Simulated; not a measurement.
# Yb4Cd2Sb4, PBE: a self-consistent calculation at fixed positions

Program: an electronic-structure code (development build), plane waves with its own PAW datasets. The cell is strained, with displaced atoms. It was generated, and needn't be a real material.

## Input

Lengths are in Å, energies in eV and positions fractional. Keys for the starting density, mixing and convergence are left out.

```yaml
crystal:
  lattice:
    - [4.591882, 0.004099, 0.009976]
    - [2.288211, -8.693922, 0.002685]
    - [-0.015505, -0.001898, -7.143654]
  atoms:
    - { symbol: Yb, position: [0.302285, 0.39319, 0.49678] }
    - { symbol: Yb, position: [0.705139, 0.600831, 0.987156] }
    - { symbol: Yb, position: [0.465059, 0.039871, 0.771878] }
    - { symbol: Yb, position: [0.515633, 0.958931, 0.278917] }
    - { symbol: Cd, position: [0.120461, 0.804897, 0.606586] }
    - { symbol: Cd, position: [0.908645, 0.197822, 0.09422] }
    - { symbol: Sb, position: [0.055924, 0.866414, 0.000747] }
    - { symbol: Sb, position: [0.950813, 0.128549, 0.495439] }
    - { symbol: Sb, position: [0.308328, 0.344965, 0.997273] }
    - { symbol: Sb, position: [0.674647, 0.637771, 0.491257] }
kpoints:
  mp_grid: { grid: [4, 2, 3], shift: [0.0, 0.0, 0.5] }
magnetization:
  spin_polarized: true
scf:
  occupations: { method: fermi_dirac, width: 0.0102 }
hamiltonian:
  pseudopotentials: { kind: paw }
  xc: pbe
basis:
  ecutwfc: 420
```

## Result

- Free energy: -97633.8478 eV per cell, -9763.3848 eV per atom (its zero depends on the PAW datasets)
- Energy extrapolated to zero smearing: -97633.8476 eV per cell
- Valence electrons: 196
- k-points at the start of the run: 14
- Spin: collinear, with every site's spin moment under 0.01 μB

Electrons near each atom are the smooth valence density's integral over a sphere (radii in Å: Yb 1.40, Cd 1.40, Sb 1.40). The spheres may overlap, only waves up to 11 Å⁻¹ are summed, and the values aren't ionic charges.

| Atom | Electrons |
|---|---|
| Yb 1 | 21.99 |
| Yb 2 | 21.98 |
| Yb 3 | 22.09 |
| Yb 4 | 22.08 |
| Cd 5 | 18.82 |
| Cd 6 | 18.86 |
| Sb 7 | 13.26 |
| Sb 8 | 13.28 |
| Sb 9 | 13.27 |
| Sb 10 | 13.22 |

Long-wave Fourier components of the smooth valence density, as its integral over the cell times exp(-iG·r), in electrons:

| h k l | d, Å | Re | Im |
|---|---|---|---|
| 0 1 0 | 8.696 | 22.5 | -1.23 |
| 0 0 1 | 7.144 | -0.17 | 1.69 |
| 0 1 1 | 5.521 | -10.2 | -4.76 |
| 0 1 -1 | 5.519 | 9.29 | -4.21 |
| 1 0 0 | 4.442 | -12.4 | -5.43 |
| 1 1 0 | 4.438 | -15.6 | -6.53 |
| 0 2 0 | 4.348 | 11.1 | 0.35 |
| 1 0 -1 | 3.779 | -11.4 | 23.8 |
| 1 1 -1 | 3.776 | 10.0 | -19.7 |
| 1 0 1 | 3.765 | 20.4 | 22.8 |
| 1 1 1 | 3.763 | -14.1 | -18.1 |
| 0 2 1 | 3.715 | 4.21 | -12.4 |
| 0 2 -1 | 3.713 | -10.3 | -12.6 |
| 1 -1 0 | 3.603 | 15.0 | -2.68 |

This state isn't known to be the ground state.
